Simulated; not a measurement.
# GaNb4S8, a composed functional: a self-consistent calculation at fixed positions

Program: an electronic-structure code (development build), plane waves with its own PAW datasets. The cell matches entry 7202907 of the Crystallography Open Database, at 1.008 times its volume per atom.

## Input

Lengths are in Å, energies in eV and positions fractional. Keys for the starting density, mixing and convergence are left out.

```yaml
crystal:
  lattice:
    - [0.0, 5.0059591, 5.0059591]
    - [5.0059591, 0.0, 5.0059591]
    - [5.0059591, 5.0059591, 0.0]
  atoms:
    - { symbol: Ga, position: [0.0, 0.0, 0.0] }
    - { symbol: Nb, position: [0.60537, 0.60537, 0.60537] }
    - { symbol: Nb, position: [0.18389, 0.60537, 0.60537] }
    - { symbol: Nb, position: [0.60537, 0.60537, 0.18389] }
    - { symbol: Nb, position: [0.60537, 0.18389, 0.60537] }
    - { symbol: S, position: [0.3666, 0.3666, 0.3666] }
    - { symbol: S, position: [0.9002, 0.3666, 0.3666] }
    - { symbol: S, position: [0.3666, 0.3666, 0.9002] }
    - { symbol: S, position: [0.3666, 0.9002, 0.3666] }
    - { symbol: S, position: [0.8675, 0.8675, 0.8675] }
    - { symbol: S, position: [0.3975, 0.8675, 0.8675] }
    - { symbol: S, position: [0.8675, 0.8675, 0.3975] }
    - { symbol: S, position: [0.8675, 0.3975, 0.8675] }
kpoints:
  mp_grid: { grid: [3, 3, 3], shift: [0.0, 0.0, 0.0] }
magnetization:
  spin_polarized: false
scf:
  occupations: { method: fermi_dirac }
  lower_state_search: "off"
hamiltonian:
  pseudopotentials: { kind: paw }
  xc: { exchange: b88, correlation: pbe }
basis:
  ecutwfc: 420
```

## Result

- Free energy: -29318.4721 eV per cell, -2255.2671 eV per atom (its zero depends on the PAW datasets)
- Energy extrapolated to zero smearing: -29318.3800 eV per cell
- Valence electrons: 113
- k-points at the start of the run: 4
- Spin: not polarised

Electrons near each atom are the smooth valence density's integral over a sphere (radii in Å: Ga 1.40, Nb 1.40, S 1.32). The spheres may overlap, only waves up to 11 Å⁻¹ are summed, and the values aren't ionic charges.

| Atom | Electrons |
|---|---|
| Ga 1 | 12.27 |
| Nb 2 | 11.46 |
| Nb 3 | 11.46 |
| Nb 4 | 11.46 |
| Nb 5 | 11.46 |
| S 6 | 5.50 |
| S 7 | 5.50 |
| S 8 | 5.50 |
| S 9 | 5.50 |
| S 10 | 5.43 |
| S 11 | 5.43 |
| S 12 | 5.43 |
| S 13 | 5.43 |

Long-wave Fourier components of the smooth valence density, as its integral over the cell times exp(-iG·r), in electrons:

| h k l | d, Å | Re | Im |
|---|---|---|---|
| 0 0 1 | 5.780 | -9.35 | 9.65 |
| 0 1 0 | 5.780 | -9.35 | 9.65 |
| 1 0 0 | 5.780 | -9.35 | 9.65 |
| 1 1 1 | 5.780 | -9.35 | -9.65 |
| 0 1 1 | 5.006 | 17.4 | 0.00 |
| 1 0 1 | 5.006 | 17.4 | 0.00 |
| 1 1 0 | 5.006 | 17.4 | 0.00 |
| 1 2 1 | 3.540 | 11.8 | 0.00 |
| 2 1 1 | 3.540 | 11.8 | 0.00 |
| 0 1 -1 | 3.540 | 11.8 | 0.00 |
| 1 0 -1 | 3.540 | 11.8 | 0.00 |
| 1 1 2 | 3.540 | 11.8 | 0.00 |
| 1 -1 0 | 3.540 | 11.8 | 0.00 |
| 0 1 2 | 3.019 | 15.8 | 9.45 |

This state isn't known to be the ground state.
